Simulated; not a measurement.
# Li4Zn2Sn2Se8, a composed functional: a self-consistent calculation at fixed positions

Program: an electronic-structure code (development build), plane waves with its own PAW datasets. The cell is a known structure type with other elements put in, at an estimated volume, with no exact symmetry. It was generated, and needn't be a real material.

## Input

Lengths are in Å, energies in eV and positions fractional. Keys for the starting density, mixing and convergence are left out.

```yaml
crystal:
  lattice:
    - [6.70977028, -0.00246829, 0.04794532]
    - [-0.0025965, 7.06602218, 0.06589768]
    - [0.05241145, 0.07802206, 8.29814003]
  atoms:
    - { symbol: Li, position: [0.378905, 0.151963, 0.350358] }
    - { symbol: Li, position: [0.881911, 0.835964, 0.858967] }
    - { symbol: Li, position: [0.370948, 0.669469, 0.09386] }
    - { symbol: Li, position: [0.875546, 0.328556, 0.589824] }
    - { symbol: Zn, position: [0.381989, 0.662406, 0.612239] }
    - { symbol: Zn, position: [0.863594, 0.321154, 0.123031] }
    - { symbol: Sn, position: [0.866298, 0.822852, 0.360271] }
    - { symbol: Sn, position: [0.366986, 0.177345, 0.873691] }
    - { symbol: Se, position: [0.488667, 0.811818, 0.37592] }
    - { symbol: Se, position: [0.989945, 0.176669, 0.86317] }
    - { symbol: Se, position: [0.492364, 0.34842, 0.606178] }
    - { symbol: Se, position: [0.989248, 0.648745, 0.104066] }
    - { symbol: Se, position: [0.491026, 0.83709, 0.8583] }
    - { symbol: Se, position: [0.983383, 0.175521, 0.356661] }
    - { symbol: Se, position: [0.005587, 0.671893, 0.606082] }
    - { symbol: Se, position: [0.4934, 0.333933, 0.106879] }
kpoints:
  mp_grid: { grid: [3, 3, 2], shift: [0.5, 0.5, 0.0] }
magnetization:
  spin_polarized: false
scf:
  occupations: { method: methfessel_paxton, width: 0.0327 }
  lower_state_search: "off"
hamiltonian:
  pseudopotentials: { kind: paw }
  xc: { exchange: rpbe, correlation: vwn5 }
basis:
  ecutwfc: 420
```

## Result

- Free energy: -63853.3357 eV per cell, -3990.8335 eV per atom (its zero depends on the PAW datasets)
- Energy extrapolated to zero smearing: -63853.3357 eV per cell
- Valence electrons: 192
- k-points at the start of the run: 10
- Spin: not polarised

Electrons near each atom are the smooth valence density's integral over a sphere (radii in Å: Li 1.40, Zn 1.40, Sn 1.40, Se 1.40). The spheres may overlap, only waves up to 11 Å⁻¹ are summed, and the values aren't ionic charges.

| Atom | Electrons |
|---|---|
| Li 1 | 2.74 |
| Li 2 | 2.78 |
| Li 3 | 2.83 |
| Li 4 | 2.86 |
| Zn 5 | 11.43 |
| Zn 6 | 11.36 |
| Sn 7 | 12.30 |
| Sn 8 | 12.34 |
| Se 9 | 15.22 |
| Se 10 | 15.15 |
| Se 11 | 15.15 |
| Se 12 | 15.13 |
| Se 13 | 15.16 |
| Se 14 | 15.19 |
| Se 15 | 15.17 |
| Se 16 | 15.23 |

Long-wave Fourier components of the smooth valence density, as the integral over the cell of the density times exp(-iG·r), in electrons:

| h k l | d, Å | Re | Im |
|---|---|---|---|
| 0 0 1 | 8.296 | -0.33 | -0.55 |
| 0 1 0 | 7.065 | -4.57 | -0.46 |
| 1 0 0 | 6.709 | -0.91 | 0.58 |
| 0 1 1 | 5.429 | 1.72 | -23.3 |
| 0 1 -1 | 5.330 | 1.54 | -25.7 |
| 1 0 1 | 5.252 | 20.9 | -17.4 |
| 1 0 -1 | 5.183 | -17.4 | 17.4 |
| 1 -1 0 | 4.867 | 0.33 | 2.90 |
| 1 1 0 | 4.863 | 1.91 | -1.27 |
| 1 1 1 | 4.237 | -10.9 | -6.45 |
| 1 -1 -1 | 4.204 | -7.85 | -10.5 |
| 1 -1 1 | 4.192 | -7.91 | -9.42 |
| 1 1 -1 | 4.154 | -10.2 | -5.47 |
| 0 0 2 | 4.148 | 5.43 | 1.53 |

This state isn't known to be the ground state.
